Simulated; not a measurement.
# P2Pb2Li, BLYP: a self-consistent calculation at fixed positions

Program: an electronic-structure code (development build), plane waves with its own PAW datasets. The cell is a known structure type with other elements put in, at an estimated volume. It was generated, and needn't be a real material.

## Input

Lengths are in Å, energies in eV and positions fractional. Keys for the starting density, mixing and convergence are left out.

```yaml
crystal:
  lattice:
    - [0.0, 4.460108, 0.0]
    - [4.460108, 0.0, 0.0]
    - [2.230054, 2.230054, -5.479037]
  atoms:
    - { symbol: P, position: [0.388, 0.388, 0.224] }
    - { symbol: P, position: [0.612, 0.612, 0.776] }
    - { symbol: Pb, position: [0.75, 0.25, 0.5] }
    - { symbol: Pb, position: [0.25, 0.75, 0.5] }
    - { symbol: Li, position: [0.0, 0.0, 0.0] }
kpoints:
  mp_grid: { grid: [4, 4, 4], shift: [0.0, 0.0, 0.5] }
magnetization:
  spin_polarized: false
scf:
  occupations: { method: fermi_dirac }
  lower_state_search: "off"
hamiltonian:
  pseudopotentials: { kind: paw }
  xc: blyp
basis:
  ecutwfc: 420
```

## Result

- Free energy: -25590.7919 eV per cell, -5118.1584 eV per atom (its zero depends on the PAW datasets)
- Energy extrapolated to zero smearing: -25590.7563 eV per cell
- Valence electrons: 41
- k-points at the start of the run: 11
- Spin: not polarised

Electrons near each atom are the smooth valence density's integral over a sphere (radii in Å: P 1.39, Pb 1.40, Li 1.40). The spheres may overlap, only waves up to 11 Å⁻¹ are summed, and the values aren't ionic charges.

| Atom | Electrons |
|---|---|
| P 1 | 4.56 |
| P 2 | 4.56 |
| Pb 3 | 12.25 |
| Pb 4 | 12.25 |
| Li 5 | 2.29 |

Long-wave Fourier components of the smooth valence density, as its integral over the cell times exp(-iG·r), in electrons:

| h k l | d, Å | Re | Im |
|---|---|---|---|
| 0 0 1 | 5.479 | -19.0 | 0.00 |
| 0 1 0 | 4.131 | -2.49 | 0.00 |
| 0 1 1 | 4.131 | -2.49 | 0.00 |
| 1 0 0 | 4.131 | -2.49 | 0.00 |
| 1 0 1 | 4.131 | -2.49 | 0.00 |
| 1 1 1 | 3.154 | -10.0 | 0.00 |
| 1 -1 0 | 3.154 | -10.0 | 0.00 |
| 0 1 2 | 2.826 | 3.39 | 0.00 |
| 0 1 -1 | 2.826 | 3.39 | 0.00 |
| 1 0 2 | 2.826 | 3.39 | 0.00 |
| 1 0 -1 | 2.826 | 3.39 | 0.00 |
| 0 0 2 | 2.740 | 12.4 | 0.00 |
| 1 1 0 | 2.733 | 15.6 | 0.00 |
| 1 1 2 | 2.733 | 15.6 | 0.00 |

This state isn't known to be the ground state.
